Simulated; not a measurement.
# TlHg2O6, r2SCAN with spin-orbit coupling: a self-consistent calculation at fixed positions

Program: an electronic-structure code (development build), plane waves with its own PAW datasets. The cell is a known structure type with other elements put in, then strained and with its atoms displaced. It was generated, and needn't be a real material.

## Input

Lengths are in Å, energies in eV and positions fractional. Keys for the starting density, mixing and convergence are left out.

```yaml
crystal:
  lattice:
    - [2.55348, 4.42063, -0.031688]
    - [-2.569196, 4.429704, 0.008586]
    - [-0.04086, -0.013532, 5.139875]
  atoms:
    - { symbol: Tl, position: [0.972545, 0.022532, 0.025511] }
    - { symbol: Hg, position: [0.331296, 0.32758, 0.480731] }
    - { symbol: Hg, position: [0.690715, 0.643487, 0.488531] }
    - { symbol: O, position: [0.375895, 0.617402, 0.313716] }
    - { symbol: O, position: [0.002949, 0.373937, 0.319199] }
    - { symbol: O, position: [0.602691, 0.981761, 0.266224] }
    - { symbol: O, position: [0.998522, 0.630789, 0.701387] }
    - { symbol: O, position: [0.620353, 0.371073, 0.715656] }
    - { symbol: O, position: [0.383568, 0.995661, 0.683996] }
kpoints:
  mp_grid: { grid: [4, 4, 4], shift: [0.0, 0.5, 0.5] }
magnetization:
  noncollinear: true
  spin_orbit: true
scf:
  occupations: { method: fermi_dirac }
hamiltonian:
  pseudopotentials: { kind: paw_fr }
  xc: r2scan
basis:
  ecutwfc: 500
```

## Result

- Free energy: -42419.3833 eV per cell, -4713.2648 eV per atom (its zero depends on the PAW datasets)
- Energy extrapolated to zero smearing: -42419.2980 eV per cell
- Valence electrons: 89
- k-points at the start of the run: 32
- Spin: spinor wavefunctions, with every site's spin moment under 0.01 μB

Electrons near each atom are the smooth valence density's integral over a sphere (radii in Å: Tl 1.40, Hg 1.40, O 0.95). The spheres may overlap, only waves up to 11 Å⁻¹ are summed, and the values aren't ionic charges.

| Atom | Electrons |
|---|---|
| Tl 1 | 11.06 |
| Hg 2 | 20.33 |
| Hg 3 | 20.34 |
| O 4 | 5.85 |
| O 5 | 6.06 |
| O 6 | 5.73 |
| O 7 | 5.72 |
| O 8 | 5.68 |
| O 9 | 5.72 |

Long-wave Fourier components of the smooth valence density, as its integral over the cell times exp(-iG·r), in electrons:

| h k l | d, Å | Re | Im |
|---|---|---|---|
| 0 0 1 | 5.139 | -32.8 | -4.56 |
| 0 1 0 | 4.440 | -11.9 | -2.25 |
| 1 0 0 | 4.426 | -9.23 | 2.00 |
| 1 1 0 | 4.425 | -12.1 | -0.35 |
| 1 0 -1 | 3.381 | 20.1 | 1.64 |
| 0 1 1 | 3.378 | 23.5 | -0.27 |
| 1 1 -1 | 3.362 | 23.1 | 0.57 |
| 1 1 1 | 3.345 | 22.2 | 3.14 |
| 0 1 -1 | 3.342 | 24.3 | 0.21 |
| 1 0 1 | 3.327 | 18.0 | 2.52 |
| 0 0 2 | 2.570 | 7.68 | 2.08 |
| 1 -1 0 | 2.561 | 15.1 | -1.41 |
| 1 2 0 | 2.560 | 14.5 | 0.14 |
| 2 1 0 | 2.552 | 17.1 | 0.13 |

This state isn't known to be the ground state.
